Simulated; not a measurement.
# Ag6Sb2S6, PBE: a self-consistent calculation at fixed positions

Program: an electronic-structure code (development build), plane waves with its own PAW datasets. The cell is strained, with displaced atoms. It was generated, and needn't be a real material.

## Input

Lengths are in Å, energies in eV and positions fractional. Keys for the starting density, mixing and convergence are left out.

```yaml
crystal:
  lattice:
    - [5.546321, 3.152049, 2.937218]
    - [-5.496286, 3.141682, 2.853564]
    - [0.016039, -6.361516, 2.969702]
  atoms:
    - { symbol: Ag, position: [0.471168, 0.278037, 0.917595] }
    - { symbol: Ag, position: [0.91396, 0.470425, 0.266754] }
    - { symbol: Ag, position: [0.275752, 0.916298, 0.469833] }
    - { symbol: Ag, position: [0.425455, 0.773634, 0.967116] }
    - { symbol: Ag, position: [0.776374, 0.965681, 0.414284] }
    - { symbol: Ag, position: [0.956769, 0.409773, 0.775502] }
    - { symbol: Sb, position: [0.988471, 0.999478, 0.004485] }
    - { symbol: Sb, position: [0.50804, 0.497748, 0.501543] }
    - { symbol: S, position: [0.580639, 0.239529, 0.24679] }
    - { symbol: S, position: [0.250334, 0.581041, 0.229571] }
    - { symbol: S, position: [0.234083, 0.26503, 0.573626] }
    - { symbol: S, position: [0.753645, 0.733057, 0.075625] }
    - { symbol: S, position: [0.740121, 0.079664, 0.753052] }
    - { symbol: S, position: [0.059213, 0.752429, 0.738402] }
kpoints:
  mp_grid: { grid: [3, 3, 3], shift: [0.5, 0.5, 0.0] }
magnetization:
  spin_polarized: false
scf:
  occupations: { method: fermi_dirac }
  lower_state_search: "off"
hamiltonian:
  pseudopotentials: { kind: paw }
  xc: pbe
basis:
  ecutwfc: 420
```

## Result

- Free energy: -63926.0418 eV per cell, -4566.1458 eV per atom (its zero depends on the PAW datasets)
- Energy extrapolated to zero smearing: -63926.0414 eV per cell
- Valence electrons: 180
- k-points at the start of the run: 14
- Spin: not polarised

Electrons near each atom are the smooth valence density's integral over a sphere (radii in Å: Ag 1.40, Sb 1.40, S 1.32). The spheres may overlap, only waves up to 11 Å⁻¹ are summed, and the values aren't ionic charges.

| Atom | Electrons |
|---|---|
| Ag 1 | 18.02 |
| Ag 2 | 18.07 |
| Ag 3 | 18.00 |
| Ag 4 | 18.00 |
| Ag 5 | 18.02 |
| Ag 6 | 18.09 |
| Sb 7 | 13.12 |
| Sb 8 | 13.04 |
| S 9 | 5.42 |
| S 10 | 5.34 |
| S 11 | 5.35 |
| S 12 | 5.45 |
| S 13 | 5.43 |
| S 14 | 5.35 |

Long-wave Fourier components of the smooth valence density, as its integral over the cell times exp(-iG·r), in electrons:

| h k l | d, Å | Re | Im |
|---|---|---|---|
| 0 0 1 | 6.492 | 1.50 | -0.43 |
| 1 0 0 | 6.474 | -0.30 | 4.78 |
| 0 1 0 | 6.386 | -0.78 | -0.11 |
| 1 -1 0 | 5.521 | -14.7 | -0.28 |
| 1 0 -1 | 5.502 | -14.7 | 2.69 |
| 0 1 -1 | 5.492 | -17.7 | -0.08 |
| 1 -1 1 | 4.226 | -0.56 | 1.36 |
| 1 -1 -1 | 4.186 | -0.25 | 1.62 |
| 1 1 -1 | 4.151 | -1.55 | -0.46 |
| 1 0 1 | 4.012 | 6.35 | -3.60 |
| 0 1 1 | 3.973 | 7.04 | -5.30 |
| 1 1 0 | 3.954 | 8.20 | -5.64 |
| 2 -1 0 | 3.356 | -35.4 | 13.6 |
| 0 1 -2 | 3.348 | 36.3 | 13.1 |

This state isn't known to be the ground state.
